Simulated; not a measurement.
# Pt4GeSi3Gd2, PBE: a self-consistent calculation at fixed positions

Program: an electronic-structure code (development build), plane waves with its own PAW datasets. The cell is a crystal's, with a point defect. It was generated, and needn't be a real material.

## Input

Lengths are in Å, energies in eV and positions fractional. Keys for the starting density, mixing and convergence are left out.

```yaml
crystal:
  lattice:
    - [4.190367, 0.070972, -0.096684]
    - [0.070972, 4.192641, 0.007226]
    - [-0.226813, 0.016952, 10.220981]
  atoms:
    - { symbol: Pt, position: [0.983713, 0.997958, 0.997102] }
    - { symbol: Pt, position: [0.520612, 0.489827, 0.003176] }
    - { symbol: Ge, position: [0.998662, 0.009736, 0.497552] }
    - { symbol: Si, position: [0.505663, 0.49736, 0.503458] }
    - { symbol: Pt, position: [0.993515, 0.50976, 0.377294] }
    - { symbol: Pt, position: [0.506707, 0.016463, 0.620505] }
    - { symbol: Si, position: [0.994247, 0.48696, 0.131279] }
    - { symbol: Si, position: [0.492083, 0.017508, 0.871542] }
    - { symbol: Gd, position: [0.007871, 0.516354, 0.742176] }
    - { symbol: Gd, position: [0.508554, 0.011177, 0.260542] }
kpoints:
  mp_grid: { grid: [4, 4, 2], shift: [0.0, 0.5, 0.5] }
magnetization:
  spin_polarized: false
scf:
  occupations: { method: fermi_dirac }
  lower_state_search: "off"
hamiltonian:
  pseudopotentials: { kind: paw }
  xc: pbe
basis:
  ecutwfc: 420
```

## Result

- Free energy: -74954.5858 eV per cell, -7495.4586 eV per atom (its zero depends on the PAW datasets)
- Energy extrapolated to zero smearing: -74953.6950 eV per cell
- Valence electrons: 134
- k-points at the start of the run: 16
- Spin: not polarised

Electrons near each atom are the smooth valence density's integral over a sphere (radii in Å: Pt 1.40, Ge 1.40, Si 1.40, Gd 1.40). The spheres may overlap, only waves up to 11 Å⁻¹ are summed, and the values aren't ionic charges.

| Atom | Electrons |
|---|---|
| Pt 1 | 17.16 |
| Pt 2 | 17.18 |
| Ge 3 | 13.48 |
| Si 4 | 3.77 |
| Pt 5 | 17.34 |
| Pt 6 | 17.36 |
| Si 7 | 3.72 |
| Si 8 | 3.71 |
| Gd 9 | 15.82 |
| Gd 10 | 15.84 |

Long-wave Fourier components of the smooth valence density, as its integral over the cell times exp(-iG·r), in electrons:

| h k l | d, Å | Re | Im |
|---|---|---|---|
| 0 0 1 | 10.213 | -4.53 | -0.36 |
| 0 0 2 | 5.106 | 16.6 | 0.73 |
| 0 1 0 | 4.191 | 9.20 | -2.00 |
| 1 0 0 | 4.185 | 9.26 | 4.54 |
| 1 0 -1 | 3.936 | -10.2 | -2.51 |
| 0 1 1 | 3.883 | -10.0 | -3.81 |
| 0 1 -1 | 3.871 | -8.66 | 4.16 |
| 1 0 1 | 3.813 | -7.30 | 6.65 |
| 0 0 3 | 3.404 | 30.0 | -0.15 |
| 1 0 -2 | 3.312 | 8.42 | -16.7 |
| 0 1 2 | 3.247 | 7.47 | -18.4 |
| 0 1 -2 | 3.232 | 10.8 | 15.1 |
| 1 0 2 | 3.167 | 8.36 | 21.8 |
| 1 1 0 | 3.013 | -12.2 | 4.67 |

This state isn't known to be the ground state.
